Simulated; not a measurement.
# Se4Li2Ni2, r2SCAN with spin-orbit coupling: a self-consistent calculation at fixed positions

Program: an electronic-structure code (development build), plane waves with its own PAW datasets. The cell is a known structure type with other elements put in, at an estimated volume. It was generated, and needn't be a real material.

## Input

Lengths are in Å, energies in eV and positions fractional. Keys for the starting density, mixing and convergence are left out.

```yaml
crystal:
  lattice:
    - [1.72254, 2.983526, 0.0]
    - [-1.72254, 2.983526, 0.0]
    - [0.0, 0.0, 13.3418]
  atoms:
    - { symbol: Se, position: [0.3333, 0.3334, 0.128] }
    - { symbol: Se, position: [0.6666, 0.6667, 0.628] }
    - { symbol: Se, position: [0.3333, 0.3334, 0.372] }
    - { symbol: Se, position: [0.6667, 0.6667, 0.872] }
    - { symbol: Li, position: [0.0, 0.0, 0.0] }
    - { symbol: Li, position: [0.0, 0.0, 0.5] }
    - { symbol: Ni, position: [0.0, 0.0, 0.25], spin: 2, spin_axis: [0.0, 0.0, 1.0] }
    - { symbol: Ni, position: [0.0, 0.0, 0.75], spin: -2, spin_axis: [0.0, 0.0, 1.0] }
kpoints:
  mp_grid: { grid: [6, 6, 2], shift: [0.0, 0.0, 0.0] }
magnetization:
  noncollinear: true
  spin_orbit: true
scf:
  occupations: { method: fermi_dirac, width: 0.025 }
hamiltonian:
  pseudopotentials: { kind: paw_fr }
  xc: r2scan
basis:
  ecutwfc: 500
```

## Result

- Free energy: -34000.7322 eV per cell, -4250.0915 eV per atom (its zero depends on the PAW datasets)
- Energy extrapolated to zero smearing: -34000.7286 eV per cell
- Valence electrons: 106
- k-points at the start of the run: 42
- Spin: spinor wavefunctions
- Total spin moment of the cell: about (0.0, 0.0, 0.0) μB

Electrons near each atom are the smooth valence density's integral over a sphere (radii in Å: Se 1.40, Li 1.40, Ni 1.38). The spheres may overlap, only waves up to 11 Å⁻¹ are summed, and the values aren't ionic charges. The spin moments are the program's own, under a smooth weight round each atom that overlaps its neighbours', so an atom can show some of a neighbour's spin and they needn't add up to the total.

| Atom | Electrons | Spin moment (x, y, z), μB |
|---|---|---|
| Se 1 | 15.04 | 0.00, 0.00, 0.07 |
| Se 2 | 15.04 | 0.00, 0.00, -0.07 |
| Se 3 | 15.04 | 0.00, 0.00, 0.07 |
| Se 4 | 15.04 | 0.00, 0.00, -0.07 |
| Li 5 | 2.89 | 0.00, 0.00, 0.00 |
| Li 6 | 2.89 | 0.00, 0.00, 0.00 |
| Ni 7 | 17.39 | 0.00, 0.00, 1.04 |
| Ni 8 | 17.39 | 0.00, 0.00, -1.04 |

Long-wave Fourier components of the smooth valence density, as its integral over the cell times exp(-iG·r), in electrons:

| h k l | d, Å | Re | Im |
|---|---|---|---|
| 0 0 2 | 6.671 | -30.7 | 0.00 |
| 0 0 4 | 3.335 | -14.0 | 0.00 |
| 0 1 0 | 2.983 | 8.94 | 0.01 |
| 1 1 0 | 2.983 | 8.94 | 0.00 |
| 1 0 0 | 2.983 | 8.94 | 0.00 |
| 0 1 1 | 2.912 | -26.6 | 0.01 |
| 0 1 -1 | 2.912 | 26.6 | -0.01 |
| 1 1 1 | 2.912 | 26.6 | 0.00 |
| 1 1 -1 | 2.912 | -26.6 | 0.01 |
| 1 0 1 | 2.912 | -26.6 | 0.00 |
| 1 0 -1 | 2.912 | 26.6 | 0.01 |
| 0 1 2 | 2.724 | -21.5 | 0.00 |
| 0 1 -2 | 2.724 | -21.5 | 0.00 |
| 1 1 2 | 2.724 | -21.5 | -0.01 |

This state isn't known to be the ground state.
